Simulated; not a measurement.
# W10Rh30, r2SCAN: a self-consistent calculation at fixed positions

Program: an electronic-structure code (development build), plane waves with its own PAW datasets. The cell is a slab in vacuum. It was generated, and needn't be a real material.

## Input

Lengths are in Å, energies in eV and positions fractional. Keys for the starting density, mixing and convergence are left out.

```yaml
crystal:
  lattice:
    - [5.532147, 0.0, 0.0]
    - [-2.438108, -4.781878, 0.0]
    - [0.0, 0.0, 29.482744]
  atoms:
    - { symbol: W, position: [0.688748, 0.342061, 0.03509] }
    - { symbol: W, position: [0.662831, 0.330848, 0.181809] }
    - { symbol: W, position: [0.684271, 0.318186, 0.326885] }
    - { symbol: W, position: [0.694946, 0.333904, 0.47436] }
    - { symbol: W, position: [0.709179, 0.330388, 0.619251] }
    - { symbol: W, position: [0.339443, 0.663997, 0.108974] }
    - { symbol: W, position: [0.344584, 0.678861, 0.252963] }
    - { symbol: W, position: [0.344903, 0.661277, 0.398093] }
    - { symbol: W, position: [0.357408, 0.663699, 0.545692] }
    - { symbol: W, position: [0.376175, 0.672053, 0.689952] }
    - { symbol: Rh, position: [0.660033, 0.83392, 0.036026] }
    - { symbol: Rh, position: [0.66673, 0.828949, 0.180819] }
    - { symbol: Rh, position: [0.689881, 0.83278, 0.326983] }
    - { symbol: Rh, position: [0.699465, 0.831454, 0.472957] }
    - { symbol: Rh, position: [0.700742, 0.826378, 0.616568] }
    - { symbol: Rh, position: [0.821336, 0.161041, 0.109661] }
    - { symbol: Rh, position: [0.845947, 0.159513, 0.254201] }
    - { symbol: Rh, position: [0.871875, 0.175078, 0.398944] }
    - { symbol: Rh, position: [0.85626, 0.165402, 0.548041] }
    - { symbol: Rh, position: [0.865427, 0.153359, 0.691022] }
    - { symbol: Rh, position: [0.172639, 0.341742, 0.036508] }
    - { symbol: Rh, position: [0.184859, 0.342614, 0.182025] }
    - { symbol: Rh, position: [0.181778, 0.332272, 0.327148] }
    - { symbol: Rh, position: [0.186583, 0.3344, 0.472635] }
    - { symbol: Rh, position: [0.205986, 0.324854, 0.617619] }
    - { symbol: Rh, position: [0.356909, 0.17363, 0.107047] }
    - { symbol: Rh, position: [0.343631, 0.171142, 0.255937] }
    - { symbol: Rh, position: [0.361106, 0.152872, 0.400898] }
    - { symbol: Rh, position: [0.351187, 0.169926, 0.545832] }
    - { symbol: Rh, position: [0.377075, 0.169539, 0.68842] }
    - { symbol: Rh, position: [0.165652, 0.829304, 0.036978] }
    - { symbol: Rh, position: [0.179615, 0.842891, 0.182946] }
    - { symbol: Rh, position: [0.172637, 0.838078, 0.325533] }
    - { symbol: Rh, position: [0.189609, 0.817286, 0.471516] }
    - { symbol: Rh, position: [0.204351, 0.833761, 0.618701] }
    - { symbol: Rh, position: [0.841151, 0.659133, 0.109577] }
    - { symbol: Rh, position: [0.850297, 0.668062, 0.254267] }
    - { symbol: Rh, position: [0.855211, 0.672091, 0.401127] }
    - { symbol: Rh, position: [0.849179, 0.651394, 0.544693] }
    - { symbol: Rh, position: [0.882567, 0.668861, 0.691532] }
kpoints:
  mp_grid: { grid: [4, 4, 1], shift: [0.0, 0.0, 0.0] }
magnetization:
  spin_polarized: false
scf:
  occupations: { method: fermi_dirac }
  lower_state_search: "off"
hamiltonian:
  pseudopotentials: { kind: paw }
  xc: r2scan
basis:
  ecutwfc: 500
```

## Result

- Free energy: -296431.4653 eV per cell, -7410.7866 eV per atom (its zero depends on the PAW datasets)
- Energy extrapolated to zero smearing: -296430.9068 eV per cell
- Valence electrons: 650
- k-points at the start of the run: 10
- Spin: not polarised

Electrons near each atom are the smooth valence density's integral over a sphere (radii in Å: W 1.40, Rh 1.40). The spheres may overlap, only waves up to 11 Å⁻¹ are summed, and the values aren't ionic charges.

| Atom | Electrons |
|---|---|
| W 1 | 12.25 |
| W 2 | 12.49 |
| W 3 | 12.46 |
| W 4 | 12.47 |
| W 5 | 12.49 |
| W 6 | 12.47 |
| W 7 | 12.49 |
| W 8 | 12.47 |
| W 9 | 12.47 |
| W 10 | 12.24 |
| Rh 11 | 16.30 |
| Rh 12 | 16.60 |
| Rh 13 | 16.58 |
| Rh 14 | 16.54 |
| Rh 15 | 16.58 |
| Rh 16 | 16.56 |
| Rh 17 | 16.57 |
| Rh 18 | 16.57 |
| Rh 19 | 16.61 |
| Rh 20 | 16.29 |
| Rh 21 | 16.31 |
| Rh 22 | 16.56 |
| Rh 23 | 16.59 |
| Rh 24 | 16.56 |
| Rh 25 | 16.60 |
| Rh 26 | 16.57 |
| Rh 27 | 16.63 |
| Rh 28 | 16.55 |
| Rh 29 | 16.57 |
| Rh 30 | 16.38 |
| Rh 31 | 16.31 |
| Rh 32 | 16.58 |
| Rh 33 | 16.59 |
| Rh 34 | 16.59 |
| Rh 35 | 16.58 |
| Rh 36 | 16.55 |
| Rh 37 | 16.58 |
| Rh 38 | 16.56 |
| Rh 39 | 16.61 |
| Rh 40 | 16.29 |

Long-wave Fourier components of the smooth valence density, as the integral over the cell of the density times exp(-iG·r), in electrons:

| h k l | d, Å | Re | Im |
|---|---|---|---|
| 0 0 1 | 29.483 | -141 | -163 |
| 0 0 2 | 14.741 | 20.2 | -142 |
| 0 0 3 | 9.828 | 45.3 | -26.2 |
| 0 0 4 | 7.371 | -20.7 | -7.22 |
| 0 0 5 | 5.896 | -22.3 | -53.0 |
| 1 0 0 | 4.928 | 16.7 | -1.45 |
| 0 0 6 | 4.914 | 19.4 | -43.4 |
| 1 0 1 | 4.861 | -11.3 | -3.73 |
| 1 0 -1 | 4.861 | -6.10 | 3.82 |
| 0 1 0 | 4.782 | 16.1 | 1.16 |
| 0 1 1 | 4.720 | -2.45 | -1.94 |
| 0 1 -1 | 4.720 | -6.85 | 7.06 |
| 1 0 2 | 4.674 | 2.17 | 2.05 |
| 1 0 -2 | 4.674 | -0.59 | -5.82 |

This state isn't known to be the ground state.
